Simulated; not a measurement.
# Rb2Ta2Cr2O8, r2SCAN: a self-consistent calculation at fixed positions

Program: an electronic-structure code (development build), plane waves with its own PAW datasets. The cell is a known structure type with other elements put in, at an estimated volume. It was generated, and needn't be a real material.

## Input

Lengths are in Å, energies in eV and positions fractional. Keys for the starting density, mixing and convergence are left out.

```yaml
crystal:
  lattice:
    - [2.769116, 4.796244, 0.0]
    - [-2.769116, 4.796244, 0.0]
    - [0.0, 0.0, 9.252319]
  atoms:
    - { symbol: Rb, position: [0.0, 0.0, 0.0] }
    - { symbol: Rb, position: [0.0, 0.0, 0.5] }
    - { symbol: Ta, position: [0.3333, 0.3334, 0.182] }
    - { symbol: Ta, position: [0.6666, 0.6667, 0.682] }
    - { symbol: Cr, position: [0.3333, 0.3334, 0.7917] }
    - { symbol: Cr, position: [0.6666, 0.6667, 0.2917] }
    - { symbol: O, position: [0.3333, 0.3334, 0.97] }
    - { symbol: O, position: [0.6666, 0.6667, 0.47] }
    - { symbol: O, position: [0.401, 0.964, 0.2349] }
    - { symbol: O, position: [0.036, 0.365, 0.7349] }
    - { symbol: O, position: [0.635, 0.401, 0.2349] }
    - { symbol: O, position: [0.599, 0.036, 0.7349] }
    - { symbol: O, position: [0.964, 0.635, 0.2349] }
    - { symbol: O, position: [0.365, 0.599, 0.7349] }
kpoints:
  mp_grid: { grid: [4, 4, 2], shift: [0.0, 0.0, 0.5] }
magnetization:
  spin_polarized: false
scf:
  occupations: { method: fermi_dirac }
  lower_state_search: "off"
hamiltonian:
  pseudopotentials: { kind: paw }
  xc: r2scan
basis:
  ecutwfc: 500
```

## Result

- Free energy: -37762.5688 eV per cell, -2697.3263 eV per atom (its zero depends on the PAW datasets)
- Energy extrapolated to zero smearing: -37762.4351 eV per cell
- Valence electrons: 120
- k-points at the start of the run: 16
- Spin: not polarised

Electrons near each atom are the smooth valence density's integral over a sphere (radii in Å: Rb 1.40, Ta 1.40, Cr 1.40, O 0.95). The spheres may overlap, only waves up to 11 Å⁻¹ are summed, and the values aren't ionic charges.

| Atom | Electrons |
|---|---|
| Rb 1 | 7.46 |
| Rb 2 | 7.46 |
| Ta 3 | 11.79 |
| Ta 4 | 11.79 |
| Cr 5 | 16.97 |
| Cr 6 | 16.97 |
| O 7 | 5.87 |
| O 8 | 5.87 |
| O 9 | 5.88 |
| O 10 | 5.88 |
| O 11 | 5.88 |
| O 12 | 5.88 |
| O 13 | 5.88 |
| O 14 | 5.88 |

Long-wave Fourier components of the smooth valence density, as its integral over the cell times exp(-iG·r), in electrons:

| h k l | d, Å | Re | Im |
|---|---|---|---|
| 0 1 0 | 4.796 | -19.3 | 0.01 |
| 1 0 0 | 4.796 | -19.3 | -0.01 |
| 1 1 0 | 4.796 | -19.3 | 0.00 |
| 0 0 2 | 4.626 | -41.4 | -4.66 |
| 0 1 1 | 4.258 | 10.5 | -19.9 |
| 0 1 -1 | 4.258 | -10.5 | -19.9 |
| 1 0 1 | 4.258 | 10.5 | -19.9 |
| 1 0 -1 | 4.258 | -10.5 | -19.9 |
| 1 1 1 | 4.258 | -10.5 | 19.9 |
| 1 1 -1 | 4.258 | 10.5 | 19.9 |
| 0 1 2 | 3.330 | 22.9 | -0.34 |
| 0 1 -2 | 3.330 | 22.9 | 0.33 |
| 1 0 2 | 3.330 | 22.9 | -0.33 |
| 1 0 -2 | 3.330 | 22.9 | 0.34 |

This state isn't known to be the ground state.
